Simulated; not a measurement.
# SbSe4Na3Be, PBE with spin-orbit coupling: a self-consistent calculation at fixed positions

Program: an electronic-structure code (development build), plane waves with its own PAW datasets. The cell is a crystal's, with a point defect. It was generated, and needn't be a real material.

## Input

Lengths are in Å, energies in eV and positions fractional. Keys for the starting density, mixing and convergence are left out.

```yaml
crystal:
  lattice:
    - [-3.808618, 3.784393, 3.837013]
    - [3.872449, -3.807366, 3.923817]
    - [3.860412, 3.85916, -3.859986]
  atoms:
    - { symbol: Sb, position: [0.958717, 0.962696, 0.991767] }
    - { symbol: Se, position: [0.424367, 0.425486, 0.42045] }
    - { symbol: Se, position: [0.601978, 0.99678, 0.000378] }
    - { symbol: Se, position: [0.024059, 0.985338, 0.633205] }
    - { symbol: Se, position: [0.007195, 0.644018, 0.027962] }
    - { symbol: Na, position: [0.009812, 0.536756, 0.523259] }
    - { symbol: Na, position: [0.495664, 0.025392, 0.492292] }
    - { symbol: Na, position: [0.491543, 0.492723, 0.987946] }
    - { symbol: Be, position: [0.914861, 0.273757, 0.022192] }
kpoints:
  mp_grid: { grid: [4, 3, 4], shift: [0.0, 0.5, 0.0] }
magnetization:
  noncollinear: true
  spin_orbit: true
scf:
  occupations: { method: fermi_dirac, width: 0.0171 }
hamiltonian:
  pseudopotentials: { kind: paw_fr }
  xc: pbe
basis:
  ecutwfc: 420
```

## Result

- Free energy: -32918.1325 eV per cell, -3657.5703 eV per atom (its zero depends on the PAW datasets)
- Energy extrapolated to zero smearing: -32918.1316 eV per cell
- Valence electrons: 108
- k-points at the start of the run: 26
- Spin: spinor wavefunctions, with every site's spin moment under 0.01 μB

Electrons near each atom are the smooth valence density's integral over a sphere (radii in Å: Sb 1.40, Se 1.40, Na 1.40, Be 1.31). The spheres may overlap, only waves up to 11 Å⁻¹ are summed, and the values aren't ionic charges.

| Atom | Electrons |
|---|---|
| Sb 1 | 13.39 |
| Se 2 | 14.86 |
| Se 3 | 15.12 |
| Se 4 | 14.97 |
| Se 5 | 15.20 |
| Na 6 | 8.20 |
| Na 7 | 8.18 |
| Na 8 | 8.18 |
| Be 9 | 1.96 |

Long-wave Fourier components of the smooth valence density, as its integral over the cell times exp(-iG·r), in electrons:

| h k l | d, Å | Re | Im |
|---|---|---|---|
| 0 1 0 | 5.523 | 10.9 | 7.99 |
| 0 0 1 | 5.473 | 11.7 | 3.01 |
| 0 1 -1 | 5.462 | 13.7 | -0.03 |
| 1 0 -1 | 5.432 | 11.1 | 3.59 |
| 1 0 0 | 5.429 | 9.25 | 1.80 |
| 1 -1 0 | 5.399 | 11.5 | -6.75 |
| 1 1 -1 | 3.880 | -8.07 | 3.39 |
| 1 -1 -1 | 3.866 | -6.69 | -1.12 |
| 1 -1 1 | 3.821 | -4.95 | 8.70 |
| 0 1 1 | 3.181 | 5.64 | 26.5 |
| 1 1 0 | 3.176 | 4.02 | 31.7 |
| 0 2 -1 | 3.175 | -3.63 | -16.9 |
| 1 -2 0 | 3.158 | -8.76 | 17.9 |
| 1 1 -2 | 3.154 | -5.58 | 27.9 |

This state isn't known to be the ground state.
